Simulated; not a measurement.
# Y4C4I4, r2SCAN: a self-consistent calculation at fixed positions

Program: an electronic-structure code (development build), plane waves with its own PAW datasets. The cell is a slab in vacuum. It was generated, and needn't be a real material.

## Input

Lengths are in Å, energies in eV and positions fractional. Keys for the starting density, mixing and convergence are left out.

```yaml
crystal:
  lattice:
    - [3.873266, 0.0, 0.0]
    - [-0.032532, -10.454888, 0.0]
    - [0.0, 0.0, 23.06183969]
  atoms:
    - { symbol: "Y", position: [0.998149, 0.867504, 0.3908538] }
    - { symbol: "Y", position: [0.496138, 0.887229, 0.54552093] }
    - { symbol: "Y", position: [0.499253, 0.147085, 0.45571165] }
    - { symbol: "Y", position: [0.993421, 0.167295, 0.61101258] }
    - { symbol: C, position: [0.001512, 0.984045, 0.47620683] }
    - { symbol: C, position: [0.491477, 0.004076, 0.63142576] }
    - { symbol: C, position: [0.502327, 0.034474, 0.36857424] }
    - { symbol: C, position: [0.001286, 0.051294, 0.5247396] }
    - { symbol: I, position: [0.995938, 0.339407, 0.39861488] }
    - { symbol: I, position: [0.492257, 0.356071, 0.55457609] }
    - { symbol: I, position: [0.496698, 0.678187, 0.44740646] }
    - { symbol: I, position: [0.994102, 0.70002, 0.6025135] }
kpoints:
  mp_grid: { grid: [5, 2, 1], shift: [0.5, 0.0, 0.0] }
magnetization:
  spin_polarized: false
scf:
  occupations: { method: gaussian, width: 0.0173 }
  lower_state_search: "off"
hamiltonian:
  pseudopotentials: { kind: paw }
  xc: r2scan
efield:
  axis: 3
  dipole_correction: true
  amplitude: -0.164
basis:
  ecutwfc: 500
```

## Result

- Free energy: -46560.0262 eV per cell, -3880.0022 eV per atom (its zero depends on the PAW datasets)
- Energy extrapolated to zero smearing: -46560.0241 eV per cell
- Valence electrons: 128
- k-points at the start of the run: 6
- Spin: not polarised

Electrons near each atom are the smooth valence density's integral over a sphere (radii in Å: Y 1.40, C 1.06, I 1.40). The spheres may overlap, only waves up to 11 Å⁻¹ are summed, and the values aren't ionic charges.

| Atom | Electrons |
|---|---|
| Y 1 | 8.83 |
| Y 2 | 8.91 |
| Y 3 | 8.90 |
| Y 4 | 8.84 |
| C 5 | 4.24 |
| C 6 | 3.32 |
| C 7 | 3.30 |
| C 8 | 4.23 |
| I 9 | 15.14 |
| I 10 | 15.16 |
| I 11 | 15.16 |
| I 12 | 15.15 |

Long-wave Fourier components of the smooth valence density, as its integral over the cell times exp(-iG·r), in electrons:

| h k l | d, Å | Re | Im |
|---|---|---|---|
| 0 0 1 | 23.062 | -109 | 0.55 |
| 0 0 2 | 11.531 | 62.8 | -0.67 |
| 0 1 0 | 10.455 | 10.1 | -1.04 |
| 0 1 1 | 9.522 | -10.5 | 1.33 |
| 0 1 -1 | 9.522 | -4.90 | 0.15 |
| 0 1 2 | 7.745 | 6.05 | -0.89 |
| 0 1 -2 | 7.745 | -0.80 | 0.67 |
| 0 0 3 | 7.687 | -9.97 | 0.25 |
| 0 1 3 | 6.193 | -0.15 | 0.12 |
| 0 1 -3 | 6.193 | 1.32 | -0.73 |
| 0 0 4 | 5.766 | -27.9 | 0.42 |
| 0 2 0 | 5.227 | -22.4 | 5.28 |
| 0 2 1 | 5.098 | 28.3 | -7.10 |
| 0 2 -1 | 5.098 | 10.3 | -2.05 |

This state isn't known to be the ground state.
